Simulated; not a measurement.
# Mn2Cl2O6, r2SCAN: a self-consistent calculation at fixed positions

Program: an electronic-structure code (development build), plane waves with its own PAW datasets. The cell is a known structure type with other elements put in, at an estimated volume. It was generated, and needn't be a real material.

## Input

Lengths are in Å, energies in eV and positions fractional. Keys for the starting density, mixing and convergence are left out.

```yaml
crystal:
  lattice:
    - [5.44070179, 0.0, 0.0]
    - [-2.7203509, 4.71179354, 0.0]
    - [-2.7203509, 1.57059785, 5.94273533]
  atoms:
    - { symbol: Mn, position: [0.0, 0.0, 0.0] }
    - { symbol: Mn, position: [0.5, 0.5, 0.5] }
    - { symbol: Cl, position: [0.25, 0.75, 0.75] }
    - { symbol: Cl, position: [0.75, 0.25, 0.25] }
    - { symbol: O, position: [0.51975, 0.75, 0.75] }
    - { symbol: O, position: [0.25, 0.01975, 0.75] }
    - { symbol: O, position: [0.98025, 0.48025, 0.75] }
    - { symbol: O, position: [0.48025, 0.25, 0.25] }
    - { symbol: O, position: [0.75, 0.98025, 0.25] }
    - { symbol: O, position: [0.01975, 0.51975, 0.25] }
kpoints:
  mp_grid: { grid: [4, 4, 3], shift: [0.0, 0.0, 0.5] }
magnetization:
  spin_polarized: false
scf:
  occupations: { method: fermi_dirac }
  lower_state_search: "off"
hamiltonian:
  pseudopotentials: { kind: paw }
  xc: r2scan
basis:
  ecutwfc: 500
```

## Result

- Free energy: -13357.9657 eV per cell, -1335.7966 eV per atom (its zero depends on the PAW datasets)
- Energy extrapolated to zero smearing: -13357.7394 eV per cell
- Valence electrons: 80
- k-points at the start of the run: 17
- Spin: not polarised

Electrons near each atom are the smooth valence density's integral over a sphere (radii in Å: Mn 1.40, Cl 1.28, O 0.95). The spheres may overlap, only waves up to 11 Å⁻¹ are summed, and the values aren't ionic charges.

| Atom | Electrons |
|---|---|
| Mn 1 | 13.66 |
| Mn 2 | 13.66 |
| Cl 3 | 9.37 |
| Cl 4 | 9.37 |
| O 5 | 5.90 |
| O 6 | 5.90 |
| O 7 | 5.90 |
| O 8 | 5.90 |
| O 9 | 5.90 |
| O 10 | 5.90 |

Long-wave Fourier components of the smooth valence density, as the integral over the cell of the density times exp(-iG·r), in electrons:

| h k l | d, Å | Re | Im |
|---|---|---|---|
| 1 0 -1 | 4.166 | 7.25 | 0.00 |
| 0 1 1 | 4.166 | 7.25 | 0.00 |
| 1 -1 0 | 4.166 | 7.25 | 0.00 |
| 1 0 1 | 3.238 | 35.4 | 0.00 |
| 0 1 -1 | 3.238 | 35.4 | 0.00 |
| 1 -1 -2 | 3.238 | 35.4 | 0.00 |
| 0 0 2 | 2.971 | -11.4 | 0.00 |
| 1 1 0 | 2.720 | 15.1 | 0.00 |
| 1 -2 -1 | 2.720 | 15.1 | 0.00 |
| 2 -1 -1 | 2.720 | 15.1 | 0.00 |
| 1 1 1 | 2.474 | 17.1 | 0.00 |
| 1 1 -1 | 2.474 | -17.1 | 0.00 |
| 1 -2 0 | 2.474 | 17.1 | 0.00 |
| 1 -2 -2 | 2.474 | -17.1 | 0.00 |

This state isn't known to be the ground state. Spin polarisation was switched off, and a magnetic state may lie much lower.
